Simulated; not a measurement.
# Lu5NiHo, RPBE +U: a self-consistent calculation at fixed positions

Program: an electronic-structure code (development build), plane waves with its own PAW datasets. The cell is a known structure type with other elements put in, then strained and with its atoms displaced. It was generated, and needn't be a real material.

## Input

Lengths are in Å, energies in eV and positions fractional. Keys for the starting density, mixing and convergence are left out.

```yaml
crystal:
  lattice:
    - [4.551036, 0.082031, -0.040115]
    - [0.082031, 4.492261, -0.022387]
    - [-0.065382, -0.036488, 7.434551]
  atoms:
    - { symbol: Lu, position: [0.972514, 0.489446, 0.290592] }
    - { symbol: Lu, position: [0.488119, 0.021567, 0.311386] }
    - { symbol: Lu, position: [0.983794, 0.477582, 0.702668] }
    - { symbol: Lu, position: [0.515697, 0.020653, 0.707541] }
    - { symbol: Ni, position: [0.991209, 0.969033, 0.507634] }
    - { symbol: Lu, position: [0.482279, 0.514422, 0.027221] }
    - { symbol: Ho, position: [0.018497, 0.964447, 0.010132] }
kpoints:
  mp_grid: { grid: [4, 4, 3], shift: [0.5, 0.0, 0.0] }
magnetization:
  spin_polarized: false
scf:
  occupations: { method: methfessel_paxton, width: 0.136 }
hamiltonian:
  pseudopotentials: { kind: paw }
  xc: rpbe
  hubbard:
    projectors: all-electron-ortho-atomic
    sites:
      - { species: Ho, l: f, u_eff: 3.06 }
      - { species: Ni, l: d, u_eff: 2.87 }
basis:
  ecutwfc: 420
```

## Result

- Free energy: -90890.9145 eV per cell, -12984.4164 eV per atom (its zero depends on the PAW datasets)
- Energy extrapolated to zero smearing: -90890.9130 eV per cell
- Valence electrons: 164
- k-points at the start of the run: 24
- Spin: not polarised

Electrons near each atom are the smooth valence density's integral over a sphere (radii in Å: Lu 1.40, Ni 1.38, Ho 1.40). The spheres may overlap, only waves up to 11 Å⁻¹ are summed, and the values aren't ionic charges.

| Atom | Electrons |
|---|---|
| Lu 1 | 23.18 |
| Lu 2 | 23.15 |
| Lu 3 | 23.09 |
| Lu 4 | 23.10 |
| Ni 5 | 17.94 |
| Lu 6 | 23.21 |
| Ho 7 | 19.27 |

Eigenvalues of the Hubbard occupation matrices (for one spin):

- Ni 5 3d: 0.83 0.86 0.92 0.93 0.93
- Ho 7 4f: 0.01 0.38 0.98 0.98 0.99 0.99 0.99

Long-wave Fourier components of the smooth valence density, as its integral over the cell times exp(-iG·r), in electrons:

| h k l | d, Å | Re | Im |
|---|---|---|---|
| 0 0 1 | 7.433 | -2.48 | -3.78 |
| 1 0 0 | 4.548 | 11.7 | 2.77 |
| 0 1 0 | 4.490 | 11.2 | -1.04 |
| 1 0 -1 | 3.910 | -14.4 | -8.53 |
| 0 1 -1 | 3.859 | -22.2 | 0.90 |
| 1 0 1 | 3.850 | -19.1 | -3.88 |
| 0 1 1 | 3.827 | -18.7 | 9.19 |
| 0 0 2 | 3.717 | -14.6 | -7.63 |
| 1 1 0 | 3.255 | -24.3 | 2.01 |
| 1 -1 0 | 3.139 | -25.6 | -8.42 |
| 1 1 -1 | 3.003 | 39.8 | 2.41 |
| 1 1 1 | 2.961 | 34.0 | -3.89 |
| 1 0 -2 | 2.903 | 8.27 | -5.11 |
| 1 -1 -1 | 2.897 | 39.8 | 6.25 |

This state isn't known to be the ground state.
